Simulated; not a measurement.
# RhLiF2, r2SCAN with spin-orbit coupling: a self-consistent calculation at fixed positions

Program: an electronic-structure code (development build), plane waves with its own PAW datasets. The cell is a known structure type with other elements put in, then strained and with its atoms displaced. It was generated, and needn't be a real material.

## Input

Lengths are in Å, energies in eV and positions fractional. Keys for the starting density, mixing and convergence are left out.

```yaml
crystal:
  lattice:
    - [3.182194, 0.054643, 0.007701]
    - [-1.543775, 2.782325, 0.049707]
    - [-1.563169, 1.006837, 5.123734]
  atoms:
    - { symbol: Rh, position: [0.011677, 0.063918, 0.981834], spin: 1, spin_axis: [0.17345, -0.66029, 0.7307] }
    - { symbol: Li, position: [0.497485, 0.490452, 0.523893] }
    - { symbol: F, position: [0.241579, 0.702804, 0.780434] }
    - { symbol: F, position: [0.725449, 0.263354, 0.243379] }
kpoints:
  mp_grid: { grid: [6, 7, 4], shift: [0.0, 0.5, 0.0] }
magnetization:
  noncollinear: true
  spin_orbit: true
scf:
  occupations: { method: gaussian, width: 0.0916 }
hamiltonian:
  pseudopotentials: { kind: paw_fr }
  xc: r2scan
basis:
  ecutwfc: 500
```

## Result

- Free energy: -8232.2561 eV per cell, -2058.0640 eV per atom (its zero depends on the PAW datasets)
- Energy extrapolated to zero smearing: -8232.2560 eV per cell
- Valence electrons: 34
- k-points at the start of the run: 168
- Spin: spinor wavefunctions
- Total spin moment of the cell: about (0.3, -1.3, 1.5) μB

Electrons near each atom are the smooth valence density's integral over a sphere (radii in Å: Rh 1.40, Li 1.40, F 0.96). The spheres may overlap, only waves up to 11 Å⁻¹ are summed, and the values aren't ionic charges. The spin moments are the program's own, under a smooth weight round each atom that overlaps its neighbours', so an atom can show some of a neighbour's spin and they needn't add up to the total.

| Atom | Electrons | Spin moment (x, y, z), μB |
|---|---|---|
| Rh 1 | 16.34 | 0.26, -0.98, 1.09 |
| Li 2 | 2.58 | 0.01, -0.02, 0.02 |
| F 3 | 6.84 | 0.05, -0.20, 0.23 |
| F 4 | 6.74 | 0.04, -0.14, 0.15 |

Long-wave Fourier components of the smooth valence density, as its integral over the cell times exp(-iG·r), in electrons:

| h k l | d, Å | Re | Im |
|---|---|---|---|
| 0 0 1 | 5.107 | 13.4 | 1.84 |
| 1 0 0 | 2.774 | 7.80 | -0.78 |
| 0 1 0 | 2.743 | 5.58 | -4.27 |
| 1 -1 -1 | 2.693 | 9.17 | 1.97 |
| 0 1 1 | 2.668 | 0.90 | -3.23 |
| 1 0 -1 | 2.618 | 1.15 | -3.30 |
| 1 -1 0 | 2.558 | 0.83 | 2.97 |
| 0 0 2 | 2.554 | 1.01 | 3.07 |
| 1 0 1 | 2.289 | 18.7 | 0.39 |
| 1 -1 -2 | 2.238 | 18.2 | 2.48 |
| 0 1 -1 | 2.224 | 16.8 | -2.08 |
| 0 1 2 | 2.110 | 5.52 | -0.89 |
| 1 0 -2 | 2.048 | 3.96 | -2.94 |
| 1 -1 1 | 2.022 | 2.02 | 3.47 |

This state isn't known to be the ground state.
